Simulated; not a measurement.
# Co6Ag3, r2SCAN: a self-consistent calculation at fixed positions

Program: an electronic-structure code (development build), plane waves with its own PAW datasets. The cell is a known structure type with other elements put in, at an estimated volume. It was generated, and needn't be a real material.

## Input

Lengths are in Å, energies in eV and positions fractional. Keys for the starting density, mixing and convergence are left out.

```yaml
crystal:
  lattice:
    - [5.886809, 0.0, 0.0]
    - [-2.943404, 5.098129, 0.0]
    - [0.0, 0.0, 3.469084]
  atoms:
    - { symbol: Co, position: [0.255, 0.0, 0.0] }
    - { symbol: Co, position: [0.745, 0.745, 0.0] }
    - { symbol: Co, position: [0.0, 0.255, 0.0] }
    - { symbol: Co, position: [0.596, 0.0, 0.5] }
    - { symbol: Co, position: [0.404, 0.404, 0.5] }
    - { symbol: Co, position: [0.0, 0.596, 0.5] }
    - { symbol: Ag, position: [0.33333, 0.66667, 0.0] }
    - { symbol: Ag, position: [0.66667, 0.33333, 0.0] }
    - { symbol: Ag, position: [0.0, 0.0, 0.5] }
kpoints:
  mp_grid: { grid: [4, 4, 5], shift: [0.0, 0.0, 0.5] }
magnetization:
  spin_polarized: false
scf:
  occupations: { method: methfessel_paxton, width: 0.0146 }
  lower_state_search: "off"
hamiltonian:
  pseudopotentials: { kind: paw }
  xc: r2scan
basis:
  ecutwfc: 500
```

## Result

- Free energy: -53586.2546 eV per cell, -5954.0283 eV per atom (its zero depends on the PAW datasets)
- Energy extrapolated to zero smearing: -53586.2546 eV per cell
- Valence electrons: 159
- k-points at the start of the run: 12
- Spin: not polarised

Electrons near each atom are the smooth valence density's integral over a sphere (radii in Å: Co 1.39, Ag 1.40). The spheres may overlap, only waves up to 11 Å⁻¹ are summed, and the values aren't ionic charges.

| Atom | Electrons |
|---|---|
| Co 1 | 17.49 |
| Co 2 | 17.49 |
| Co 3 | 17.49 |
| Co 4 | 16.91 |
| Co 5 | 16.91 |
| Co 6 | 16.91 |
| Ag 7 | 18.96 |
| Ag 8 | 18.96 |
| Ag 9 | 19.11 |

Long-wave Fourier components of the smooth valence density, as its integral over the cell times exp(-iG·r), in electrons:

| h k l | d, Å | Re | Im |
|---|---|---|---|
| 0 1 0 | 5.098 | 4.40 | 0.00 |
| 1 0 0 | 5.098 | 4.40 | 0.00 |
| 1 -1 0 | 5.098 | 4.40 | 0.00 |
| 0 0 1 | 3.469 | 13.9 | 0.00 |
| 1 1 0 | 2.943 | 7.79 | 0.08 |
| 1 -2 0 | 2.943 | 7.79 | 0.08 |
| 2 -1 0 | 2.943 | 7.79 | -0.08 |
| 0 1 1 | 2.868 | -4.77 | 0.00 |
| 0 1 -1 | 2.868 | -4.77 | 0.00 |
| 1 0 1 | 2.868 | -4.77 | 0.00 |
| 1 0 -1 | 2.868 | -4.77 | 0.00 |
| 1 -1 1 | 2.868 | -4.77 | 0.00 |
| 1 -1 -1 | 2.868 | -4.77 | 0.00 |
| 0 2 0 | 2.549 | 8.20 | 0.00 |

This state isn't known to be the ground state.
